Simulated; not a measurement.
# RuNaO2, PBE: a self-consistent calculation at fixed positions

Program: an electronic-structure code (development build), plane waves with its own PAW datasets. The cell is strained, with displaced atoms. It was generated, and needn't be a real material.

## Input

Lengths are in Å, energies in eV and positions fractional. Keys for the starting density, mixing and convergence are left out.

```yaml
crystal:
  lattice:
    - [1.561562, 2.661924, -0.019885]
    - [-1.563574, 2.663086, 0.001018]
    - [-0.037401, -1.794839, 5.620186]
  atoms:
    - { symbol: Ru, position: [0.508009, 0.50677, 0.491184] }
    - { symbol: Na, position: [0.933606, 0.042446, 0.987928] }
    - { symbol: O, position: [0.178592, 0.256364, 0.678666] }
    - { symbol: O, position: [0.792115, 0.730878, 0.288133] }
kpoints:
  mp_grid: { grid: [7, 7, 3], shift: [0.0, 0.0, 0.5] }
magnetization:
  spin_polarized: false
scf:
  occupations: { method: fermi_dirac }
  lower_state_search: "off"
hamiltonian:
  pseudopotentials: { kind: paw }
  xc: pbe
basis:
  ecutwfc: 420
```

## Result

- Free energy: -8498.9874 eV per cell, -2124.7469 eV per atom (its zero depends on the PAW datasets)
- Energy extrapolated to zero smearing: -8498.9065 eV per cell
- Valence electrons: 37
- k-points at the start of the run: 74
- Spin: not polarised

Electrons near each atom are the smooth valence density's integral over a sphere (radii in Å: Ru 1.40, Na 1.40, O 0.95). The spheres may overlap, only waves up to 11 Å⁻¹ are summed, and the values aren't ionic charges.

| Atom | Electrons |
|---|---|
| Ru 1 | 15.41 |
| Na 2 | 8.37 |
| O 3 | 5.69 |
| O 4 | 5.66 |

Long-wave Fourier components of the smooth valence density, as the integral over the cell of the density times exp(-iG·r), in electrons:

| h k l | d, Å | Re | Im |
|---|---|---|---|
| 0 0 1 | 5.613 | -9.31 | -0.55 |
| 0 0 2 | 2.807 | 8.77 | 0.58 |
| 0 1 0 | 2.666 | -3.12 | -1.33 |
| 1 0 0 | 2.654 | 0.08 | 3.26 |
| 1 1 -1 | 2.633 | -1.55 | 1.72 |
| 1 0 -1 | 2.577 | 6.13 | 1.32 |
| 0 1 -1 | 2.562 | 6.79 | -2.43 |
| 1 1 0 | 2.533 | 6.68 | -0.83 |
| 0 1 1 | 2.279 | 19.5 | -0.04 |
| 1 1 -2 | 2.257 | 19.0 | -1.91 |
| 1 0 1 | 2.254 | 17.3 | 3.82 |
| 1 0 -2 | 2.120 | 1.03 | 2.26 |
| 0 1 -2 | 2.097 | 3.12 | -2.01 |
| 1 1 1 | 2.082 | 2.64 | 2.32 |

This state isn't known to be the ground state.
